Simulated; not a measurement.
# Pb2Pd2O4, r2SCAN with spin-orbit coupling: a self-consistent calculation at fixed positions

Program: an electronic-structure code (development build), plane waves with its own PAW datasets. The cell matches entry 2002191 of the Crystallography Open Database, at 1.007 times its volume per atom.

## Input

Lengths are in Å, energies in eV and positions fractional. Keys for the starting density, mixing and convergence are left out.

```yaml
crystal:
  lattice:
    - [0.0, 0.0, 4.671243]
    - [4.741412, -2.73809, 2.335622]
    - [4.741412, 2.73809, -2.335622]
  atoms:
    - { symbol: Pb, position: [0.0247, 0.75, 0.25] }
    - { symbol: Pb, position: [0.9753, 0.25, 0.75] }
    - { symbol: Pd, position: [0.5, 0.0, 0.5], spin: 1, spin_axis: [0.79653, 0.45998, -0.39237] }
    - { symbol: Pd, position: [0.5, 0.5, 0.0], spin: 1, spin_axis: [0.79653, 0.45998, -0.39237] }
    - { symbol: O, position: [0.0, 0.354, 0.354] }
    - { symbol: O, position: [0.5, 0.146, 0.146] }
    - { symbol: O, position: [0.0, 0.646, 0.646] }
    - { symbol: O, position: [0.5, 0.854, 0.854] }
kpoints:
  mp_grid: { grid: [5, 4, 4], shift: [0.5, 0.0, 0.0] }
magnetization:
  noncollinear: true
  spin_orbit: true
scf:
  occupations: { method: fermi_dirac }
hamiltonian:
  pseudopotentials: { kind: paw_fr }
  xc: r2scan
basis:
  ecutwfc: 500
```

## Result

- Free energy: -40002.7245 eV per cell, -5000.3406 eV per atom (its zero depends on the PAW datasets)
- Energy extrapolated to zero smearing: -40002.7186 eV per cell
- Valence electrons: 88
- k-points at the start of the run: 42
- Spin: spinor wavefunctions, with every site's spin moment under 0.01 μB

Electrons near each atom are the smooth valence density's integral over a sphere (radii in Å: Pb 1.40, Pd 1.40, O 0.95). The spheres may overlap, only waves up to 11 Å⁻¹ are summed, and the values aren't ionic charges.

| Atom | Electrons |
|---|---|
| Pb 1 | 11.99 |
| Pb 2 | 11.99 |
| Pd 3 | 17.46 |
| Pd 4 | 17.46 |
| O 5 | 5.67 |
| O 6 | 5.67 |
| O 7 | 5.67 |
| O 8 | 5.67 |

Long-wave Fourier components of the smooth valence density, as the integral over the cell of the density times exp(-iG·r), in electrons:

| h k l | d, Å | Re | Im |
|---|---|---|---|
| 0 1 1 | 4.741 | -14.4 | 0.00 |
| 1 0 -1 | 4.190 | -9.41 | 0.00 |
| 1 1 0 | 4.190 | -9.41 | 0.00 |
| 1 1 -1 | 3.554 | 8.78 | 0.00 |
| 1 0 0 | 3.554 | -8.78 | 0.00 |
| 1 2 0 | 2.844 | -36.1 | 0.00 |
| 1 0 -2 | 2.844 | -36.1 | 0.00 |
| 1 -1 -1 | 2.844 | 36.1 | 0.00 |
| 1 1 1 | 2.844 | 36.1 | 0.00 |
| 0 1 -1 | 2.738 | -18.4 | 0.00 |
| 1 2 1 | 2.618 | 16.8 | 0.00 |
| 1 -1 -2 | 2.618 | 16.8 | 0.00 |
| 0 2 0 | 2.371 | 3.53 | 0.00 |
| 0 0 2 | 2.371 | 3.53 | 0.00 |

This state isn't known to be the ground state.
